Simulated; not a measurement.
# Br3NLi6, PBEsol with spin-orbit coupling: a self-consistent calculation at fixed positions

Program: an electronic-structure code (development build), plane waves with its own PAW datasets. The cell matches entry 4004099 of the Crystallography Open Database, at 1.049 times its volume per atom.

## Input

Lengths are in Å, energies in eV and positions fractional. Keys for the starting density, mixing and convergence are left out.

```yaml
crystal:
  lattice:
    - [0.0, 4.534176, 4.534176]
    - [4.534176, 0.0, 4.534176]
    - [4.534176, 4.534176, 0.0]
  atoms:
    - { symbol: Br, position: [0.0, 0.0, 0.0] }
    - { symbol: Br, position: [0.75, 0.75, 0.75] }
    - { symbol: Br, position: [0.25, 0.25, 0.25] }
    - { symbol: "N", position: [0.5, 0.5, 0.5] }
    - { symbol: Li, position: [0.3176, 0.6824, 0.3176] }
    - { symbol: Li, position: [0.3176, 0.6824, 0.6824] }
    - { symbol: Li, position: [0.6824, 0.3176, 0.6824] }
    - { symbol: Li, position: [0.6824, 0.3176, 0.3176] }
    - { symbol: Li, position: [0.3176, 0.3176, 0.6824] }
    - { symbol: Li, position: [0.6824, 0.6824, 0.3176] }
kpoints:
  mp_grid: { grid: [4, 4, 4], shift: [0.0, 0.0, 0.0] }
magnetization:
  noncollinear: true
  spin_orbit: true
scf:
  occupations: { method: fermi_dirac }
hamiltonian:
  pseudopotentials: { kind: paw_fr }
  xc: pbesol
basis:
  ecutwfc: 420
```

## Result

- Free energy: -9815.1471 eV per cell, -981.5147 eV per atom (its zero depends on the PAW datasets)
- Energy extrapolated to zero smearing: -9815.1471 eV per cell
- Valence electrons: 44
- k-points at the start of the run: 8
- Spin: spinor wavefunctions, with every site's spin moment under 0.01 μB

Electrons near each atom are the smooth valence density's integral over a sphere (radii in Å: Br 1.40, N 1.02, Li 1.40). The spheres may overlap, only waves up to 11 Å⁻¹ are summed, and the values aren't ionic charges.

| Atom | Electrons |
|---|---|
| Br 1 | 6.07 |
| Br 2 | 6.03 |
| Br 3 | 6.03 |
| N 4 | 5.22 |
| Li 5 | 3.63 |
| Li 6 | 3.63 |
| Li 7 | 3.63 |
| Li 8 | 3.63 |
| Li 9 | 3.63 |
| Li 10 | 3.63 |

Long-wave Fourier components of the smooth valence density, as its integral over the cell times exp(-iG·r), in electrons:

| h k l | d, Å | Re | Im |
|---|---|---|---|
| 0 0 1 | 5.236 | -5.41 | 0.00 |
| 0 1 0 | 5.236 | -5.41 | 0.00 |
| 1 0 0 | 5.236 | -5.41 | 0.00 |
| 1 1 1 | 5.236 | -5.41 | 0.00 |
| 0 1 1 | 4.534 | 5.90 | 0.00 |
| 1 0 1 | 4.534 | 5.90 | 0.00 |
| 1 1 0 | 4.534 | 5.90 | 0.00 |
| 0 1 -1 | 3.206 | 12.6 | 0.00 |
| 1 0 -1 | 3.206 | 12.6 | 0.00 |
| 1 1 2 | 3.206 | 12.6 | 0.00 |
| 1 2 1 | 3.206 | 12.6 | 0.00 |
| 1 -1 0 | 3.206 | 12.6 | 0.00 |
| 2 1 1 | 3.206 | 12.6 | 0.00 |
| 0 1 2 | 2.734 | -0.67 | 0.00 |

This state isn't known to be the ground state.
